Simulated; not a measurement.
# H8Na2Ga2, r2SCAN: a self-consistent calculation at fixed positions

Program: an electronic-structure code (development build), plane waves with its own PAW datasets. The cell is a slab in vacuum. It was generated, and needn't be a real material.

## Input

Lengths are in Å, energies in eV and positions fractional. Keys for the starting density, mixing and convergence are left out.

```yaml
crystal:
  lattice:
    - [8.586026, 0.0, 0.0]
    - [-0.315717, 4.870742, 0.0]
    - [0.0, 0.0, 20.33842998]
  atoms:
    - { symbol: H, position: [0.547851, 0.210685, 0.53277305] }
    - { symbol: H, position: [0.031234, 0.878709, 0.54447581] }
    - { symbol: H, position: [0.232794, 0.181823, 0.426551] }
    - { symbol: H, position: [0.664082, 0.825125, 0.44775667] }
    - { symbol: H, position: [0.3933, 0.706459, 0.51550335] }
    - { symbol: H, position: [0.92877, 0.327284, 0.49647448] }
    - { symbol: H, position: [0.175538, 0.385518, 0.56614233] }
    - { symbol: H, position: [0.640265, 0.73417, 0.58207197] }
    - { symbol: Na, position: [0.731128, 0.375304, 0.41792803] }
    - { symbol: Na, position: [0.175272, 0.646478, 0.45923405] }
    - { symbol: Ga, position: [0.5582, 0.866928, 0.51488984] }
    - { symbol: Ga, position: [0.001532, 0.203541, 0.55450582] }
kpoints:
  mp_grid: { grid: [2, 4, 1], shift: [0.5, 0.5, 0.0] }
magnetization:
  spin_polarized: false
scf:
  occupations: { method: fermi_dirac, width: 0.014 }
  lower_state_search: "off"
hamiltonian:
  pseudopotentials: { kind: paw }
  xc: r2scan
efield:
  axis: 3
  dipole_correction: true
  amplitude: 0.263
basis:
  ecutwfc: 500
```

## Result

- Free energy: -10682.2747 eV per cell, -890.1896 eV per atom (its zero depends on the PAW datasets)
- Energy extrapolated to zero smearing: -10682.2747 eV per cell
- Valence electrons: 52
- k-points at the start of the run: 4
- Spin: not polarised

Electrons near each atom are the smooth valence density's integral over a sphere (radii in Å: H 0.66, Na 1.40, Ga 1.40). The spheres may overlap, only waves up to 11 Å⁻¹ are summed, and the values aren't ionic charges.

| Atom | Electrons |
|---|---|
| H 1 | 0.62 |
| H 2 | 0.65 |
| H 3 | 0.54 |
| H 4 | 0.67 |
| H 5 | 0.69 |
| H 6 | 0.74 |
| H 7 | 0.61 |
| H 8 | 0.63 |
| Na 9 | 8.09 |
| Na 10 | 8.18 |
| Ga 11 | 12.33 |
| Ga 12 | 12.15 |

Long-wave Fourier components of the smooth valence density, as the integral over the cell of the density times exp(-iG·r), in electrons:

| h k l | d, Å | Re | Im |
|---|---|---|---|
| 0 0 1 | 20.338 | -48.9 | -0.38 |
| 0 0 2 | 10.169 | 40.3 | 0.15 |
| 1 0 0 | 8.568 | 2.87 | 4.41 |
| 1 0 1 | 7.896 | -0.80 | -1.30 |
| 1 0 -1 | 7.896 | -3.76 | -6.05 |
| 0 0 3 | 6.779 | -28.3 | 1.00 |
| 1 0 2 | 6.552 | -1.61 | -2.49 |
| 1 0 -2 | 6.552 | 2.84 | 5.91 |
| 1 0 3 | 5.316 | 3.58 | 5.88 |
| 1 0 -3 | 5.316 | 0.17 | -4.22 |
| 0 0 4 | 5.085 | 15.5 | -3.00 |
| 0 1 0 | 4.871 | 0.90 | -1.49 |
| 0 1 1 | 4.737 | -0.39 | 5.47 |
| 0 1 -1 | 4.737 | -2.51 | -4.54 |

This state isn't known to be the ground state.
